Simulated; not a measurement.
# BiF6Rb2, revPBE with spin-orbit coupling: a self-consistent calculation at fixed positions

Program: an electronic-structure code (development build), plane waves with its own PAW datasets. The cell is a known structure type with other elements put in, at an estimated volume. It was generated, and needn't be a real material.

## Input

Lengths are in Å, energies in eV and positions fractional. Keys for the starting density, mixing and convergence are left out.

```yaml
crystal:
  lattice:
    - [3.1317, 5.42426, 0.0]
    - [-3.1317, 5.42426, 0.0]
    - [0.0, 0.0, 4.930889]
  atoms:
    - { symbol: Bi, position: [0.0, 0.0, 0.0] }
    - { symbol: F, position: [0.3151, 0.8425, 0.2231] }
    - { symbol: F, position: [0.8424, 0.3151, 0.2231] }
    - { symbol: F, position: [0.8425, 0.8424, 0.2231] }
    - { symbol: F, position: [0.1576, 0.1575, 0.7769] }
    - { symbol: F, position: [0.1575, 0.6849, 0.7769] }
    - { symbol: F, position: [0.6849, 0.1576, 0.7769] }
    - { symbol: Rb, position: [0.3333, 0.3334, 0.2971] }
    - { symbol: Rb, position: [0.6667, 0.6666, 0.7029] }
kpoints:
  mp_grid: { grid: [4, 4, 4], shift: [0.0, 0.0, 0.0] }
magnetization:
  noncollinear: true
  spin_orbit: true
scf:
  occupations: { method: fermi_dirac }
hamiltonian:
  pseudopotentials: { kind: paw_fr }
  xc: revpbe
basis:
  ecutwfc: 420
```

## Result

- Free energy: -23858.0152 eV per cell, -2650.8906 eV per atom (its zero depends on the PAW datasets)
- Energy extrapolated to zero smearing: -23857.9578 eV per cell
- Valence electrons: 75
- k-points at the start of the run: 24
- Spin: spinor wavefunctions, with every site's spin moment under 0.01 μB

Electrons near each atom are the smooth valence density's integral over a sphere (radii in Å: Bi 1.40, F 0.96, Rb 1.40). The spheres may overlap, only waves up to 11 Å⁻¹ are summed, and the values aren't ionic charges.

| Atom | Electrons |
|---|---|
| Bi 1 | 13.34 |
| F 2 | 6.73 |
| F 3 | 6.73 |
| F 4 | 6.73 |
| F 5 | 6.73 |
| F 6 | 6.73 |
| F 7 | 6.73 |
| Rb 8 | 7.46 |
| Rb 9 | 7.46 |

Long-wave Fourier components of the smooth valence density, as its integral over the cell times exp(-iG·r), in electrons:

| h k l | d, Å | Re | Im |
|---|---|---|---|
| 0 1 0 | 5.424 | 14.1 | 0.00 |
| 1 0 0 | 5.424 | 14.1 | 0.00 |
| 1 1 0 | 5.424 | 14.1 | 0.00 |
| 0 0 1 | 4.931 | 14.0 | 0.00 |
| 0 1 1 | 3.649 | 12.5 | 0.00 |
| 0 1 -1 | 3.649 | 11.8 | 0.00 |
| 1 0 1 | 3.649 | 12.5 | 0.00 |
| 1 0 -1 | 3.649 | 11.8 | 0.00 |
| 1 1 1 | 3.649 | 11.8 | 0.00 |
| 1 1 -1 | 3.649 | 12.5 | 0.00 |
| 1 -1 0 | 3.132 | 6.01 | -0.01 |
| 1 2 0 | 3.132 | 6.01 | -0.01 |
| 2 1 0 | 3.132 | 6.01 | 0.01 |
| 0 2 0 | 2.712 | -12.0 | 0.00 |

This state isn't known to be the ground state.
